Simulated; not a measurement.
# GeN2La2, r2SCAN0: a self-consistent calculation at fixed positions

Program: an electronic-structure code (development build), plane waves with its own PAW datasets. The cell is a known structure type with other elements put in, at an estimated volume. It was generated, and needn't be a real material.

## Input

Lengths are in Å, energies in eV and positions fractional. Keys for the starting density, mixing and convergence are left out.

```yaml
crystal:
  lattice:
    - [3.708352, 0.0, 0.0]
    - [-1.854176, 3.211528, 0.0]
    - [0.0, 0.0, 9.054677]
  atoms:
    - { symbol: Ge, position: [0.0, 0.0, 0.5] }
    - { symbol: "N", position: [0.3333, 0.6667, 0.84441] }
    - { symbol: "N", position: [0.6667, 0.3333, 0.15559] }
    - { symbol: La, position: [0.3333, 0.6667, 0.34534] }
    - { symbol: La, position: [0.6667, 0.3333, 0.65466] }
kpoints:
  mp_grid: { grid: [3, 3, 1], shift: [0, 0, 0] }
magnetization:
  spin_polarized: false
scf:
  occupations: { method: fermi_dirac }
hamiltonian:
  pseudopotentials: { kind: paw }
  xc: r2scan0
basis:
  ecutwfc: 500
```

## Result

The hybrid ran on the mesh above. Its free energy and density were then corrected to a 6×6×2 mesh, by adding the change that an r2SCAN run showed between the two meshes.

- Free energy: -17587.5895 eV per cell, -3517.5179 eV per atom (its zero depends on the PAW datasets)
- Valence electrons: 46
- k-points at the start of the run: 4
- Spin: not polarised

Electrons near each atom are the smooth valence density's integral over a sphere (radii in Å: Ge 1.40, N 1.02, La 1.40). The spheres may overlap, only waves up to 11 Å⁻¹ are summed, and the values aren't ionic charges.

| Atom | Electrons |
|---|---|
| Ge 1 | 14.12 |
| N 2 | 4.25 |
| N 3 | 4.25 |
| La 4 | 8.58 |
| La 5 | 8.58 |

Long-wave Fourier components of the smooth valence density, as its integral over the cell times exp(-iG·r), in electrons:

| h k l | d, Å | Re | Im |
|---|---|---|---|
| 0 0 1 | 9.055 | -18.7 | 0.00 |
| 0 0 2 | 4.527 | 3.87 | 0.00 |
| 0 1 0 | 3.212 | 2.25 | 0.00 |
| 1 0 0 | 3.212 | 2.25 | 0.00 |
| 1 -1 0 | 3.212 | 2.26 | 0.00 |
| 0 1 1 | 3.027 | -8.34 | 0.00 |
| 0 1 -1 | 3.027 | -10.3 | 0.00 |
| 1 0 1 | 3.027 | -10.3 | 0.00 |
| 1 0 -1 | 3.027 | -8.34 | 0.00 |
| 1 -1 1 | 3.027 | -8.35 | 0.00 |
| 1 -1 -1 | 3.027 | -10.3 | 0.00 |
| 0 0 3 | 3.018 | -8.30 | 0.00 |
| 0 1 2 | 2.619 | 1.77 | 0.00 |
| 0 1 -2 | 2.619 | 20.8 | 0.00 |

A later search on this cell and these settings reached a state 50 meV per atom lower, so the state above isn't the ground state.
